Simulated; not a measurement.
# B2O5FLi2Cd2, PBE with spin-orbit coupling: a self-consistent calculation at fixed positions

Program: an electronic-structure code (development build), plane waves with its own PAW datasets. The cell is a crystal's, with a point defect. It was generated, and needn't be a real material.

## Input

Lengths are in Å, energies in eV and positions fractional. Keys for the starting density, mixing and convergence are left out.

```yaml
crystal:
  lattice:
    - [2.02164, 4.109869, 2.633665]
    - [6.17981, 0.01505, 0.008254]
    - [-0.040135, 0.121789, -5.246425]
  atoms:
    - { symbol: B, position: [0.20674, 0.743183, 0.924874] }
    - { symbol: B, position: [0.811796, 0.258917, 0.050463] }
    - { symbol: O, position: [0.398367, 0.801177, 0.896255] }
    - { symbol: O, position: [0.634624, 0.17982, 0.150276] }
    - { symbol: F, position: [0.270048, 0.708179, 0.234735] }
    - { symbol: O, position: [0.732152, 0.312833, 0.778594] }
    - { symbol: Li, position: [0.437606, 0.339363, 0.372899] }
    - { symbol: Li, position: [0.581234, 0.6787, 0.61453] }
    - { symbol: Cd, position: [0.201164, 0.226459, 0.762387] }
    - { symbol: Cd, position: [0.882303, 0.772821, 0.281423] }
    - { symbol: O, position: [0.026942, 0.319978, 0.279063] }
    - { symbol: O, position: [0.966668, 0.66607, 0.755904] }
kpoints:
  mp_grid: { grid: [4, 3, 4], shift: [0.0, 0.0, 0.5] }
magnetization:
  noncollinear: true
  spin_orbit: true
scf:
  occupations: { method: fermi_dirac }
hamiltonian:
  pseudopotentials: { kind: paw_fr }
  xc: pbe
total_charge: -1
basis:
  ecutwfc: 420
```

## Result

- Free energy: -20876.4784 eV per cell, -1739.7065 eV per atom (its zero depends on the PAW datasets)
- Energy extrapolated to zero smearing: -20876.4490 eV per cell
- Valence electrons: 90
- k-points at the start of the run: 24
- Spin: spinor wavefunctions, with every site's spin moment under 0.01 μB

Electrons near each atom are the smooth valence density's integral over a sphere (radii in Å: B 1.15, O 0.95, F 0.96, Li 1.40, Cd 1.40). The spheres may overlap, only waves up to 11 Å⁻¹ are summed, and the values aren't ionic charges.

| Atom | Electrons |
|---|---|
| B 1 | 5.30 |
| B 2 | 5.46 |
| O 3 | 5.97 |
| O 4 | 5.82 |
| F 5 | 6.88 |
| O 6 | 5.97 |
| Li 7 | 3.59 |
| Li 8 | 3.98 |
| Cd 9 | 18.84 |
| Cd 10 | 18.96 |
| O 11 | 5.87 |
| O 12 | 5.85 |

Long-wave Fourier components of the smooth valence density, as its integral over the cell times exp(-iG·r), in electrons:

| h k l | d, Å | Re | Im |
|---|---|---|---|
| 0 1 0 | 5.564 | -2.41 | 1.21 |
| 0 0 1 | 4.483 | 6.35 | -1.55 |
| 1 0 -1 | 4.397 | -22.5 | 3.13 |
| 1 1 0 | 4.369 | -11.8 | 4.92 |
| 1 0 0 | 4.165 | 15.2 | -4.03 |
| 1 1 -1 | 3.951 | -15.4 | 4.08 |
| 0 1 1 | 3.938 | 24.8 | -4.03 |
| 0 1 -1 | 3.168 | -16.2 | -1.18 |
| 1 -1 -1 | 3.101 | -10.6 | -2.84 |
| 1 2 0 | 2.991 | -17.1 | 5.89 |
| 1 -1 0 | 2.801 | 4.70 | -4.86 |
| 0 2 0 | 2.782 | -47.1 | -0.57 |
| 1 1 1 | 2.670 | 23.9 | -9.21 |
| 1 2 -1 | 2.663 | 6.13 | -2.03 |

This state isn't known to be the ground state.
